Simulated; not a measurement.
# NaMgF3, a composed functional: a self-consistent calculation at fixed positions

Program: an electronic-structure code (development build), plane waves with its own PAW datasets. The cell is a known structure type with other elements put in, then strained and with its atoms displaced. It was generated, and needn't be a real material.

## Input

Lengths are in Å, energies in eV and positions fractional. Keys for the starting density, mixing and convergence are left out.

```yaml
crystal:
  lattice:
    - [3.591735, 0.008079, 0.013671]
    - [0.008079, 3.580935, 0.006272]
    - [0.013671, 0.006272, 3.585267]
  atoms:
    - { symbol: Na, position: [0.498824, 0.472615, 0.499738] }
    - { symbol: Mg, position: [0.99515, 0.018438, 0.043169] }
    - { symbol: F, position: [0.562143, 0.011122, 0.036269] }
    - { symbol: F, position: [0.962181, 0.557602, 0.014767] }
    - { symbol: F, position: [0.984276, 0.017103, 0.504757] }
kpoints:
  mp_grid: { grid: [3, 3, 3], shift: [0, 0, 0] }
magnetization:
  spin_polarized: false
scf:
  occupations: { method: fermi_dirac }
hamiltonian:
  pseudopotentials: { kind: paw }
  xc:
    exchange: pbe
    correlation: pbe
    exx: { coeff: 0.416, omega: 0.313 }
basis:
  ecutwfc: 420
```

## Result

The hybrid ran on the mesh above. Its free energy and density were then corrected to a 5×5×5 mesh, by adding the change that a PBE run showed between the two meshes.

- Free energy: -5840.0389 eV per cell, -1168.0078 eV per atom (its zero depends on the PAW datasets)
- Valence electrons: 40
- k-points at the start of the run: 14
- Spin: not polarised

Electrons near each atom are the smooth valence density's integral over a sphere (radii in Å: Na 1.40, Mg 1.40, F 0.96). The spheres may overlap, only waves up to 11 Å⁻¹ are summed, and the values aren't ionic charges.

| Atom | Electrons |
|---|---|
| Na 1 | 8.32 |
| Mg 2 | 13.49 |
| F 3 | 6.98 |
| F 4 | 6.93 |
| F 5 | 6.93 |

Long-wave Fourier components of the smooth valence density, as its integral over the cell times exp(-iG·r), in electrons:

| h k l | d, Å | Re | Im |
|---|---|---|---|
| 1 0 0 | 3.592 | 6.84 | 4.54 |
| 0 0 1 | 3.585 | 6.12 | -3.83 |
| 0 1 0 | 3.581 | 6.98 | -1.04 |
| 1 0 1 | 2.547 | 8.46 | 1.80 |
| 1 1 0 | 2.542 | 8.20 | 3.40 |
| 0 1 1 | 2.538 | 7.51 | 0.00 |
| 1 -1 0 | 2.530 | 8.59 | -0.28 |
| 0 1 -1 | 2.529 | 7.72 | 4.63 |
| 1 0 -1 | 2.528 | 7.27 | 3.83 |
| 1 1 1 | 2.081 | -11.5 | 0.75 |
| 1 -1 1 | 2.070 | -11.0 | -0.44 |
| 1 1 -1 | 2.066 | -12.1 | 1.20 |
| 1 -1 -1 | 2.064 | -11.5 | 0.04 |
| 2 0 0 | 1.796 | 19.5 | 0.17 |

This state isn't known to be the ground state.
